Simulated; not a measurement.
# IrTi, a composed functional with spin-orbit coupling: a self-consistent calculation at fixed positions

Program: an electronic-structure code (development build), plane waves with its own PAW datasets. The cell matches entry 1523519 of the Crystallography Open Database, at 1.009 times its volume per atom.

## Input

Lengths are in Å, energies in eV and positions fractional. Keys for the starting density, mixing and convergence are left out.

```yaml
crystal:
  lattice:
    - [2.933748, 0.0, 0.0]
    - [0.0, 2.933748, 0.0]
    - [0.0, 0.0, 3.456306]
  atoms:
    - { symbol: Ir, position: [0.0, 0.0, 0.0], spin: 1, spin_axis: [0.0, 0.0, 1.0] }
    - { symbol: Ti, position: [0.5, 0.5, 0.5], spin: 1, spin_axis: [0.0, 0.0, 1.0] }
kpoints:
  mp_grid: { grid: [6, 6, 5], shift: [0, 0, 0] }
magnetization:
  noncollinear: true
  spin_orbit: true
scf:
  occupations: { method: gaussian, width: 0.0559 }
hamiltonian:
  pseudopotentials: { kind: paw_fr }
  xc: { exchange: pbe, correlation: pbe, exx: { coeff: 0.352 } }
basis:
  ecutwfc: 420
```

## Result

- Free energy: -14436.0925 eV per cell, -7218.0463 eV per atom (its zero depends on the PAW datasets)
- Energy extrapolated to zero smearing: -14436.0925 eV per cell
- Valence electrons: 29
- k-points at the start of the run: 30
- Spin: spinor wavefunctions
- Total spin moment of the cell: about (0.0, 0.0, 0.0) μB

Electrons near each atom are the smooth valence density's integral over a sphere (radii in Å: Ir 1.40, Ti 1.40). The spheres may overlap, only waves up to 11 Å⁻¹ are summed, and the values aren't ionic charges. The spin moments are the program's own, under a smooth weight round each atom that overlaps its neighbours', so an atom can show some of a neighbour's spin and they needn't add up to the total.

| Atom | Electrons | Spin moment (x, y, z), μB |
|---|---|---|
| Ir 1 | 16.17 | 0.00, 0.00, 0.01 |
| Ti 2 | 11.08 | 0.00, 0.00, -0.03 |

Long-wave Fourier components of the smooth valence density, as its integral over the cell times exp(-iG·r), in electrons:

| h k l | d, Å | Re | Im |
|---|---|---|---|
| 0 0 1 | 3.456 | 3.25 | 0.00 |
| 0 1 0 | 2.934 | 2.71 | 0.00 |
| 1 0 0 | 2.934 | 2.71 | 0.00 |
| 0 1 1 | 2.237 | 12.1 | 0.00 |
| 0 1 -1 | 2.237 | 12.1 | 0.00 |
| 1 0 1 | 2.237 | 12.1 | 0.00 |
| 1 0 -1 | 2.237 | 12.1 | 0.00 |
| 1 1 0 | 2.075 | 11.0 | 0.00 |
| 1 -1 0 | 2.075 | 11.0 | 0.00 |
| 1 1 1 | 1.779 | 0.37 | 0.00 |
| 1 1 -1 | 1.779 | 0.37 | 0.00 |
| 1 -1 1 | 1.779 | 0.37 | 0.00 |
| 1 -1 -1 | 1.779 | 0.37 | 0.00 |
| 0 0 2 | 1.728 | 7.77 | 0.00 |

This state isn't known to be the ground state.
